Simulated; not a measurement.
# Zn3As2, r2SCAN: a self-consistent calculation at fixed positions

Program: an electronic-structure code (development build), plane waves with its own PAW datasets. The cell is a known structure type with other elements put in, then strained and with its atoms displaced. It was generated, and needn't be a real material.

## Input

Lengths are in Å, energies in eV and positions fractional. Keys for the starting density, mixing and convergence are left out.

```yaml
crystal:
  lattice:
    - [4.211947, 0.058694, 0.07947]
    - [-2.055143, 3.624508, 0.050471]
    - [0.127415, 0.167003, 6.61295]
  atoms:
    - { symbol: Zn, position: [0.290077, 0.575475, 0.391304] }
    - { symbol: Zn, position: [0.657298, 0.322689, 0.623554] }
    - { symbol: As, position: [0.381601, 0.711326, 0.746366] }
    - { symbol: As, position: [0.712962, 0.363095, 0.225815] }
    - { symbol: Zn, position: [0.985291, 0.990078, 0.002394] }
kpoints:
  mp_grid: { grid: [5, 5, 3], shift: [0.0, 0.5, 0.0] }
magnetization:
  spin_polarized: false
scf:
  occupations: { method: fermi_dirac }
  lower_state_search: "off"
hamiltonian:
  pseudopotentials: { kind: paw }
  xc: r2scan
basis:
  ecutwfc: 500
```

## Result

- Free energy: -19706.2730 eV per cell, -3941.2546 eV per atom (its zero depends on the PAW datasets)
- Energy extrapolated to zero smearing: -19706.2585 eV per cell
- Valence electrons: 66
- k-points at the start of the run: 38
- Spin: not polarised

Electrons near each atom are the smooth valence density's integral over a sphere (radii in Å: Zn 1.40, As 1.40). The spheres may overlap, only waves up to 11 Å⁻¹ are summed, and the values aren't ionic charges.

| Atom | Electrons |
|---|---|
| Zn 1 | 11.29 |
| Zn 2 | 11.31 |
| As 3 | 14.17 |
| As 4 | 14.12 |
| Zn 5 | 10.88 |

Long-wave Fourier components of the smooth valence density, as the integral over the cell of the density times exp(-iG·r), in electrons:

| h k l | d, Å | Re | Im |
|---|---|---|---|
| 0 0 1 | 6.603 | -3.61 | 0.74 |
| 1 0 0 | 3.688 | -9.18 | 3.02 |
| 0 1 0 | 3.649 | -13.2 | -1.03 |
| 1 -1 0 | 3.605 | -9.55 | 2.08 |
| 0 0 2 | 3.302 | -10.1 | -4.20 |
| 1 0 1 | 3.302 | 20.8 | -3.68 |
| 0 1 1 | 3.263 | 6.35 | 8.02 |
| 1 -1 1 | 3.174 | 5.46 | -3.43 |
| 1 -1 -1 | 3.154 | 19.3 | -1.48 |
| 1 0 -1 | 3.144 | 6.69 | 11.3 |
| 0 1 -1 | 3.130 | 26.2 | -4.62 |
| 1 0 2 | 2.533 | 31.4 | 0.15 |
| 0 1 2 | 2.510 | 1.96 | -2.82 |
| 1 -1 2 | 2.444 | 0.75 | 4.35 |

This state isn't known to be the ground state.
